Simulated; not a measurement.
# K4Al5Cs2Fe2, r2SCAN: a self-consistent calculation at fixed positions

Program: an electronic-structure code (development build), plane waves with its own PAW datasets. The cell is a known structure type with other elements put in, at an estimated volume. It was generated, and needn't be a real material.

## Input

Lengths are in Å, energies in eV and positions fractional. Keys for the starting density, mixing and convergence are left out.

```yaml
crystal:
  lattice:
    - [3.668366, 5.903922, 0.0]
    - [3.668366, -5.903922, 0.0]
    - [0.222881, 0.0, -7.253449]
  atoms:
    - { symbol: K, position: [0.7781, 0.2219, 0.0] }
    - { symbol: K, position: [0.2219, 0.7781, 0.0] }
    - { symbol: Al, position: [0.5715, 0.8597, 0.7742] }
    - { symbol: Al, position: [0.1403, 0.4285, 0.2258] }
    - { symbol: Al, position: [0.4285, 0.1403, 0.2258] }
    - { symbol: Al, position: [0.8597, 0.5715, 0.7742] }
    - { symbol: Cs, position: [0.3285, 0.3285, 0.8064] }
    - { symbol: Cs, position: [0.6715, 0.6715, 0.1936] }
    - { symbol: Fe, position: [0.1931, 0.1931, 0.3183] }
    - { symbol: Fe, position: [0.8069, 0.8069, 0.6817] }
    - { symbol: Al, position: [0.0, 0.0, 0.5] }
    - { symbol: K, position: [0.2455, 0.7545, 0.5] }
    - { symbol: K, position: [0.7545, 0.2455, 0.5] }
kpoints:
  mp_grid: { grid: [3, 3, 3], shift: [0.5, 0.5, 0.0] }
magnetization:
  spin_polarized: false
scf:
  occupations: { method: cold, width: 0.0507 }
  lower_state_search: "off"
hamiltonian:
  pseudopotentials: { kind: paw }
  xc: r2scan
basis:
  ecutwfc: 500
```

## Result

- Free energy: -29193.5514 eV per cell, -2245.6578 eV per atom (its zero depends on the PAW datasets)
- Energy extrapolated to zero smearing: -29193.5522 eV per cell
- Valence electrons: 101
- k-points at the start of the run: 10
- Spin: not polarised

Electrons near each atom are the smooth valence density's integral over a sphere (radii in Å: K 1.40, Al 1.40, Cs 1.40, Fe 1.40). The spheres may overlap, only waves up to 11 Å⁻¹ are summed, and the values aren't ionic charges.

| Atom | Electrons |
|---|---|
| K 1 | 8.07 |
| K 2 | 8.07 |
| Al 3 | 2.70 |
| Al 4 | 2.70 |
| Al 5 | 2.70 |
| Al 6 | 2.70 |
| Cs 7 | 6.74 |
| Cs 8 | 6.74 |
| Fe 9 | 16.50 |
| Fe 10 | 16.50 |
| Al 11 | 3.54 |
| K 12 | 8.00 |
| K 13 | 8.00 |

Long-wave Fourier components of the smooth valence density, as its integral over the cell times exp(-iG·r), in electrons:

| h k l | d, Å | Re | Im |
|---|---|---|---|
| 0 0 1 | 7.253 | -8.59 | 0.00 |
| 0 1 0 | 6.230 | 8.22 | 0.00 |
| 1 0 0 | 6.230 | 8.22 | 0.00 |
| 1 -1 0 | 5.904 | 14.1 | 0.00 |
| 0 1 1 | 4.788 | -24.3 | 0.00 |
| 1 0 1 | 4.788 | -24.3 | 0.00 |
| 0 1 -1 | 4.666 | 13.2 | 0.00 |
| 1 0 -1 | 4.666 | 13.2 | 0.00 |
| 1 -1 1 | 4.579 | -8.75 | 0.00 |
| 1 -1 -1 | 4.579 | -8.75 | 0.00 |
| 1 1 0 | 3.667 | -3.22 | 0.00 |
| 0 0 2 | 3.627 | -2.37 | 0.00 |
| 1 -2 0 | 3.468 | -0.14 | 0.00 |
| 2 -1 0 | 3.468 | -0.14 | 0.00 |

This state isn't known to be the ground state.
